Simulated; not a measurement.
# Ge2Ti2, RPBE: a self-consistent calculation at fixed positions

Program: an electronic-structure code (development build), plane waves with its own PAW datasets. The cell is a known structure type with other elements put in, at an estimated volume. It was generated, and needn't be a real material.

## Input

Lengths are in Å, energies in eV and positions fractional. Keys for the starting density, mixing and convergence are left out.

```yaml
crystal:
  lattice:
    - [2.63882532, 2.63882532, 5.27765065]
    - [-2.63882532, 2.63882532, 0.0]
    - [2.63882532, 2.63882532, 0.0]
  atoms:
    - { symbol: Ge, position: [0.0, 0.0, 0.0] }
    - { symbol: Ge, position: [0.5, 0.5, 0.0] }
    - { symbol: Ti, position: [0.0, 0.5, 0.5], spin: 1, spin_axis: [1.0, 0.0, 0.0] }
    - { symbol: Ti, position: [0.5, 0.0, 0.5], spin: 1, spin_axis: [-0.5, 0.86602, 0.0] }
kpoints:
  mp_grid: { grid: [4, 5, 6], shift: [0.0, 0.0, 0.5] }
magnetization:
  noncollinear: true
  spin_orbit: false
scf:
  occupations: { method: gaussian, width: 0.0336 }
hamiltonian:
  pseudopotentials: { kind: paw }
  xc: rpbe
basis:
  ecutwfc: 420
```

## Result

- Free energy: -13611.2557 eV per cell, -3402.8139 eV per atom (its zero depends on the PAW datasets)
- Energy extrapolated to zero smearing: -13611.2557 eV per cell
- Valence electrons: 52
- k-points at the start of the run: 36
- Spin: spinor wavefunctions, with every site's spin moment under 0.01 μB

Electrons near each atom are the smooth valence density's integral over a sphere (radii in Å: Ge 1.40, Ti 1.40). The spheres may overlap, only waves up to 11 Å⁻¹ are summed, and the values aren't ionic charges.

| Atom | Electrons |
|---|---|
| Ge 1 | 13.27 |
| Ge 2 | 13.27 |
| Ti 3 | 10.84 |
| Ti 4 | 10.84 |

Long-wave Fourier components of the smooth valence density, as its integral over the cell times exp(-iG·r), in electrons:

| h k l | d, Å | Re | Im |
|---|---|---|---|
| 0 0 1 | 3.047 | 4.90 | 0.00 |
| 1 1 0 | 3.047 | 4.90 | 0.00 |
| 1 -1 0 | 3.047 | 4.90 | 0.00 |
| 2 0 1 | 3.047 | 4.89 | 0.00 |
| 2 0 0 | 2.639 | 30.8 | 0.00 |
| 1 1 1 | 2.639 | 30.8 | 0.00 |
| 1 -1 1 | 2.639 | 30.8 | 0.00 |
| 1 1 -1 | 1.866 | 22.5 | 0.00 |
| 1 -1 -1 | 1.866 | 22.5 | 0.00 |
| 3 1 1 | 1.866 | 22.5 | 0.00 |
| 3 -1 1 | 1.866 | 22.5 | 0.00 |
| 0 2 0 | 1.866 | 22.5 | 0.00 |
| 2 0 2 | 1.866 | 22.6 | 0.00 |
| 2 0 -1 | 1.591 | 4.99 | 0.00 |

This state isn't known to be the ground state.
